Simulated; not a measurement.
# Sr2Ni3S2O2, PBEsol: a self-consistent calculation at fixed positions

Program: an electronic-structure code (development build), plane waves with its own PAW datasets. The cell is a known structure type with other elements put in, then strained and with its atoms displaced. It was generated, and needn't be a real material.

## Input

Lengths are in Å, energies in eV and positions fractional. Keys for the starting density, mixing and convergence are left out.

```yaml
crystal:
  lattice:
    - [0.000243, 3.867755, 0.018307]
    - [3.843601, 0.000243, -0.02388]
    - [1.97741, 1.891458, -8.962363]
  atoms:
    - { symbol: Sr, position: [0.650675, 0.604914, 0.827025] }
    - { symbol: Sr, position: [0.387825, 0.437652, 0.175862] }
    - { symbol: Ni, position: [0.034782, 0.023281, 0.004021] }
    - { symbol: S, position: [0.17495, 0.134773, 0.654738] }
    - { symbol: S, position: [0.773587, 0.821819, 0.327864] }
    - { symbol: Ni, position: [0.276262, 0.815565, 0.485894] }
    - { symbol: Ni, position: [0.768027, 0.268418, 0.493404] }
    - { symbol: O, position: [0.977342, 0.509482, 0.023079] }
    - { symbol: O, position: [0.490906, 0.987354, 0.001968] }
kpoints:
  mp_grid: { grid: [5, 5, 2], shift: [0.5, 0.5, 0.0] }
magnetization:
  spin_polarized: false
scf:
  occupations: { method: fermi_dirac }
  lower_state_search: "off"
hamiltonian:
  pseudopotentials: { kind: paw }
  xc: pbesol
basis:
  ecutwfc: 420
```

## Result

- Free energy: -27296.8367 eV per cell, -3032.9819 eV per atom (its zero depends on the PAW datasets)
- Energy extrapolated to zero smearing: -27296.6580 eV per cell
- Valence electrons: 98
- k-points at the start of the run: 26
- Spin: not polarised

Electrons near each atom are the smooth valence density's integral over a sphere (radii in Å: Sr 1.40, Ni 1.38, S 1.32, O 0.95). The spheres may overlap, only waves up to 11 Å⁻¹ are summed, and the values aren't ionic charges.

| Atom | Electrons |
|---|---|
| Sr 1 | 8.19 |
| Sr 2 | 8.27 |
| Ni 3 | 18.37 |
| S 4 | 5.44 |
| S 5 | 5.46 |
| Ni 6 | 17.78 |
| Ni 7 | 17.58 |
| O 8 | 5.71 |
| O 9 | 5.74 |

Long-wave Fourier components of the smooth valence density, as its integral over the cell times exp(-iG·r), in electrons:

| h k l | d, Å | Re | Im |
|---|---|---|---|
| 0 0 1 | 8.959 | -3.14 | -4.02 |
| 0 0 2 | 4.479 | 45.4 | 1.31 |
| 1 0 0 | 3.788 | 7.87 | -1.38 |
| 1 0 1 | 3.773 | 7.77 | -1.30 |
| 0 1 1 | 3.768 | 4.19 | 1.61 |
| 0 1 0 | 3.748 | 12.7 | -0.74 |
| 1 0 -1 | 3.260 | 12.7 | -3.03 |
| 0 1 2 | 3.250 | 12.1 | -2.77 |
| 1 0 2 | 3.232 | 6.39 | -5.81 |
| 0 1 -1 | 3.214 | 4.02 | -0.71 |
| 0 0 3 | 2.986 | -8.67 | -7.20 |
| 1 1 1 | 2.727 | -8.82 | 2.76 |
| 1 -1 0 | 2.726 | -8.86 | -4.69 |
| 1 0 -2 | 2.641 | 20.8 | -0.90 |

This state isn't known to be the ground state.
